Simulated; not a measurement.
# CaSbB2O6, r2SCAN: a self-consistent calculation at fixed positions

Program: an electronic-structure code (development build), plane waves with its own PAW datasets. The cell is a known structure type with other elements put in, then strained and with its atoms displaced. It was generated, and needn't be a real material.

## Input

Lengths are in Å, energies in eV and positions fractional. Keys for the starting density, mixing and convergence are left out.

```yaml
crystal:
  lattice:
    - [2.472271, 4.26211, 0.036502]
    - [-2.435758, 4.241029, -0.002275]
    - [-2.405145, 1.428449, 5.359681]
  atoms:
    - { symbol: Ca, position: [0.997237, 0.998645, 0.982243] }
    - { symbol: Sb, position: [0.49758, 0.004468, 0.496143] }
    - { symbol: B, position: [0.246154, 0.51068, 0.73593] }
    - { symbol: B, position: [0.767221, 0.505525, 0.278222] }
    - { symbol: O, position: [0.485314, 0.231553, 0.720043] }
    - { symbol: O, position: [0.274677, 0.767791, 0.728307] }
    - { symbol: O, position: [0.9273, 0.555355, 0.723129] }
    - { symbol: O, position: [0.521745, 0.758753, 0.280681] }
    - { symbol: O, position: [0.70179, 0.245545, 0.262546] }
    - { symbol: O, position: [0.049716, 0.48569, 0.259125] }
kpoints:
  mp_grid: { grid: [4, 5, 4], shift: [0.5, 0.5, 0.0] }
magnetization:
  spin_polarized: false
scf:
  occupations: { method: methfessel_paxton, width: 0.023 }
  lower_state_search: "off"
hamiltonian:
  pseudopotentials: { kind: paw }
  xc: r2scan
basis:
  ecutwfc: 500
```

## Result

- Free energy: -12052.3046 eV per cell, -1205.2305 eV per atom (its zero depends on the PAW datasets)
- Energy extrapolated to zero smearing: -12052.3047 eV per cell
- Valence electrons: 67
- k-points at the start of the run: 40
- Spin: not polarised

Electrons near each atom are the smooth valence density's integral over a sphere (radii in Å: Ca 1.40, Sb 1.40, B 1.15, O 0.95). The spheres may overlap, only waves up to 11 Å⁻¹ are summed, and the values aren't ionic charges.

| Atom | Electrons |
|---|---|
| Ca 1 | 8.48 |
| Sb 2 | 13.41 |
| B 3 | 5.46 |
| B 4 | 5.73 |
| O 5 | 5.99 |
| O 6 | 5.99 |
| O 7 | 5.87 |
| O 8 | 6.08 |
| O 9 | 5.84 |
| O 10 | 5.94 |

Long-wave Fourier components of the smooth valence density, as its integral over the cell times exp(-iG·r), in electrons:

| h k l | d, Å | Re | Im |
|---|---|---|---|
| 0 0 1 | 5.373 | -9.35 | 0.47 |
| 1 0 0 | 4.142 | -6.60 | 0.73 |
| 1 1 0 | 4.103 | -6.26 | 1.24 |
| 0 1 1 | 4.086 | -4.90 | 1.34 |
| 1 1 1 | 3.773 | 9.07 | 1.50 |
| 0 1 0 | 3.764 | 5.37 | 1.23 |
| 1 0 -1 | 3.743 | 7.52 | -1.10 |
| 1 0 1 | 2.956 | 23.6 | 1.21 |
| 1 1 -1 | 2.913 | 21.1 | -0.79 |
| 0 1 2 | 2.905 | 22.1 | 0.89 |
| 0 0 2 | 2.686 | -13.1 | 0.37 |
| 1 1 2 | 2.579 | 1.51 | 0.55 |
| 0 1 -1 | 2.577 | -0.14 | -1.43 |
| 1 0 -2 | 2.550 | 0.79 | -0.49 |

This state isn't known to be the ground state.
